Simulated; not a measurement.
# Br4, r2SCAN: a self-consistent calculation at fixed positions

Program: an electronic-structure code (development build), plane waves with its own PAW datasets. The cell is a slab in vacuum. It was generated, and needn't be a real material.

## Input

Lengths are in Å, energies in eV and positions fractional. Keys for the starting density, mixing and convergence are left out.

```yaml
crystal:
  lattice:
    - [9.636168, 0.0, 0.0]
    - [-1.076686, 4.227217, 0.0]
    - [0.0, 0.0, 19.29634673]
  atoms:
    - { symbol: Br, position: [0.217545, 0.450052, 0.55950211] }
    - { symbol: Br, position: [0.660932, 0.48565, 0.47886718] }
    - { symbol: Br, position: [0.906064, 0.127362, 0.44049789] }
    - { symbol: Br, position: [0.459454, 0.072867, 0.51935779] }
kpoints:
  mp_grid: { grid: [2, 4, 1], shift: [0.0, 0.0, 0.0] }
magnetization:
  spin_polarized: false
scf:
  occupations: { method: gaussian, width: 0.0218 }
  lower_state_search: "off"
hamiltonian:
  pseudopotentials: { kind: paw }
  xc: r2scan
efield:
  axis: 3
  dipole_correction: true
basis:
  ecutwfc: 500
```

## Result

- Free energy: -11169.2139 eV per cell, -2792.3035 eV per atom (its zero depends on the PAW datasets)
- Energy extrapolated to zero smearing: -11169.2118 eV per cell
- Valence electrons: 28
- k-points at the start of the run: 6
- Spin: not polarised

Electrons near each atom are the smooth valence density's integral over a sphere (radii in Å: Br 1.40). The spheres may overlap, only waves up to 11 Å⁻¹ are summed, and the values aren't ionic charges.

| Atom | Electrons |
|---|---|
| Br 1 | 5.79 |
| Br 2 | 5.83 |
| Br 3 | 5.79 |
| Br 4 | 5.82 |

Long-wave Fourier components of the smooth valence density, as its integral over the cell times exp(-iG·r), in electrons:

| h k l | d, Å | Re | Im |
|---|---|---|---|
| 0 0 1 | 19.296 | -26.3 | -0.07 |
| 0 0 2 | 9.648 | 21.7 | 0.14 |
| 1 0 0 | 9.338 | -2.78 | 1.03 |
| 1 0 1 | 8.405 | 7.49 | -2.88 |
| 1 0 -1 | 8.405 | -1.30 | 0.57 |
| 1 0 2 | 6.710 | -11.6 | 4.50 |
| 1 0 -2 | 6.710 | 3.84 | -1.56 |
| 0 0 3 | 6.432 | -15.4 | -0.17 |
| 1 0 3 | 5.297 | 14.1 | -5.48 |
| 1 0 -3 | 5.297 | -4.56 | 1.83 |
| 0 0 4 | 4.824 | 9.12 | 0.18 |
| 2 0 0 | 4.669 | -0.55 | 0.63 |
| 2 0 1 | 4.538 | 1.84 | -1.95 |
| 2 0 -1 | 4.538 | -1.09 | 1.03 |

This state isn't known to be the ground state.
